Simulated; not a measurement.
# N8, PBEsol: a self-consistent calculation at fixed positions

Program: an electronic-structure code (development build), plane waves with its own PAW datasets. The cell matches entry 9008571 of the Crystallography Open Database, at 1.000 times its volume per atom.

## Input

Lengths are in Å, energies in eV and positions fractional. Keys for the starting density, mixing and convergence are left out.

```yaml
crystal:
  lattice:
    - [5.644, 0.0, 0.0]
    - [0.0, 5.644, 0.0]
    - [0.0, 0.0, 5.644]
  atoms:
    - { symbol: "N", position: [0.054, 0.054, 0.054] }
    - { symbol: "N", position: [0.446, 0.946, 0.554] }
    - { symbol: "N", position: [0.554, 0.446, 0.946] }
    - { symbol: "N", position: [0.946, 0.554, 0.446] }
    - { symbol: "N", position: [0.946, 0.946, 0.946] }
    - { symbol: "N", position: [0.554, 0.054, 0.446] }
    - { symbol: "N", position: [0.446, 0.554, 0.054] }
    - { symbol: "N", position: [0.054, 0.446, 0.554] }
kpoints:
  mp_grid: { grid: [3, 3, 3], shift: [0.5, 0.5, 0.5] }
magnetization:
  spin_polarized: false
scf:
  occupations: { method: fermi_dirac }
  lower_state_search: "off"
hamiltonian:
  pseudopotentials: { kind: paw }
  xc: pbesol
basis:
  ecutwfc: 420
```

## Result

- Free energy: -3027.2031 eV per cell, -378.4004 eV per atom (its zero depends on the PAW datasets)
- Energy extrapolated to zero smearing: -3027.2031 eV per cell
- Valence electrons: 40
- k-points at the start of the run: 4
- Spin: not polarised

Electrons near each atom are the smooth valence density's integral over a sphere (radii in Å: N 1.02). The spheres may overlap, only waves up to 11 Å⁻¹ are summed, and the values aren't ionic charges.

| Atom | Electrons |
|---|---|
| N 1 | 5.70 |
| N 2 | 5.70 |
| N 3 | 5.70 |
| N 4 | 5.70 |
| N 5 | 5.70 |
| N 6 | 5.70 |
| N 7 | 5.70 |
| N 8 | 5.70 |

Long-wave Fourier components of the smooth valence density, as its integral over the cell times exp(-iG·r), in electrons:

| h k l | d, Å | Re | Im |
|---|---|---|---|
| 1 1 1 | 3.259 | 23.0 | 0.00 |
| 1 1 -1 | 3.259 | 23.0 | 0.00 |
| 1 -1 1 | 3.259 | 23.0 | 0.00 |
| 1 -1 -1 | 3.259 | 23.0 | 0.00 |
| 0 0 2 | 2.822 | 18.9 | 0.00 |
| 0 2 0 | 2.822 | 18.9 | 0.00 |
| 2 0 0 | 2.822 | 18.9 | 0.00 |
| 0 2 1 | 2.524 | -4.96 | 0.00 |
| 0 2 -1 | 2.524 | 4.96 | 0.00 |
| 1 0 2 | 2.524 | -4.96 | 0.00 |
| 1 0 -2 | 2.524 | 4.96 | 0.00 |
| 2 1 0 | 2.524 | -4.96 | 0.00 |
| 2 -1 0 | 2.524 | 4.96 | 0.00 |
| 1 1 2 | 2.304 | -4.09 | 0.00 |

This state isn't known to be the ground state.
